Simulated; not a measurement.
# Sn2Se8Cu4Ba2, PBE: a self-consistent calculation at fixed positions

Program: an electronic-structure code (development build), plane waves with its own PAW datasets. The cell is a slab in vacuum. It was generated, and needn't be a real material.

## Input

Lengths are in Å, energies in eV and positions fractional. Keys for the starting density, mixing and convergence are left out.

```yaml
crystal:
  lattice:
    - [6.430667, 0.0, 0.0]
    - [-2.526993, -5.616821, 0.0]
    - [0.0, 0.0, 25.41682988]
  atoms:
    - { symbol: Sn, position: [0.70382, 0.475099, 0.51370359] }
    - { symbol: Sn, position: [0.411251, 0.716003, 0.29922197] }
    - { symbol: Se, position: [0.232858, 0.096347, 0.5234453] }
    - { symbol: Se, position: [0.110282, 0.317285, 0.30039399] }
    - { symbol: Se, position: [0.615506, 0.810168, 0.53027604] }
    - { symbol: Se, position: [0.780625, 0.651608, 0.30559084] }
    - { symbol: Se, position: [0.86181, 0.505861, 0.60619901] }
    - { symbol: Se, position: [0.419435, 0.066987, 0.66526218] }
    - { symbol: Se, position: [0.989082, 0.474697, 0.44662637] }
    - { symbol: Se, position: [0.507542, 0.99288, 0.37595147] }
    - { symbol: Cu, position: [0.308432, 0.831322, 0.57368788] }
    - { symbol: Cu, position: [0.70732, 0.442288, 0.70077804] }
    - { symbol: Cu, position: [0.310549, 0.7945, 0.47430008] }
    - { symbol: Cu, position: [0.795003, 0.432279, 0.35602095] }
    - { symbol: Ba, position: [0.928676, 0.003273, 0.63566982] }
    - { symbol: Ba, position: [0.965635, 0.990304, 0.39766607] }
kpoints:
  mp_grid: { grid: [3, 3, 1], shift: [0.0, 0.0, 0.0] }
magnetization:
  spin_polarized: false
scf:
  occupations: { method: fermi_dirac }
hamiltonian:
  pseudopotentials: { kind: paw }
  xc: pbe
basis:
  ecutwfc: 420
```

## Result

- Free energy: -94204.9552 eV per cell, -5887.8097 eV per atom (its zero depends on the PAW datasets)
- Energy extrapolated to zero smearing: -94204.8324 eV per cell
- Valence electrons: 252
- k-points at the start of the run: 5
- Spin: not polarised

Electrons near each atom are the smooth valence density's integral over a sphere (radii in Å: Sn 1.40, Se 1.40, Cu 1.40, Ba 1.40). The spheres may overlap, only waves up to 11 Å⁻¹ are summed, and the values aren't ionic charges.

| Atom | Electrons |
|---|---|
| Sn 1 | 12.33 |
| Sn 2 | 12.31 |
| Se 3 | 15.04 |
| Se 4 | 15.00 |
| Se 5 | 15.25 |
| Se 6 | 15.72 |
| Se 7 | 15.08 |
| Se 8 | 14.94 |
| Se 9 | 15.15 |
| Se 10 | 15.08 |
| Cu 11 | 18.60 |
| Cu 12 | 18.15 |
| Cu 13 | 18.63 |
| Cu 14 | 19.15 |
| Ba 15 | 7.37 |
| Ba 16 | 7.42 |

Long-wave Fourier components of the smooth valence density, as its integral over the cell times exp(-iG·r), in electrons:

| h k l | d, Å | Re | Im |
|---|---|---|---|
| 0 0 1 | 25.417 | -174 | -19.6 |
| 0 0 2 | 12.708 | 26.3 | 8.88 |
| 0 0 3 | 8.472 | 42.6 | 20.3 |
| 0 0 4 | 6.354 | -1.58 | -33.3 |
| 1 0 0 | 5.864 | -11.2 | 16.4 |
| 1 0 1 | 5.714 | 6.14 | -15.9 |
| 1 0 -1 | 5.714 | 8.82 | 14.0 |
| 0 1 0 | 5.617 | -16.8 | 25.1 |
| 0 1 1 | 5.484 | 8.92 | -10.8 |
| 0 1 -1 | 5.484 | -8.94 | -41.6 |
| 1 0 2 | 5.325 | -10.0 | -14.4 |
| 1 0 -2 | 5.325 | 6.80 | -41.9 |
| 1 -1 0 | 5.281 | -54.4 | -41.3 |
| 1 -1 1 | 5.170 | 82.6 | 25.7 |

This state isn't known to be the ground state.
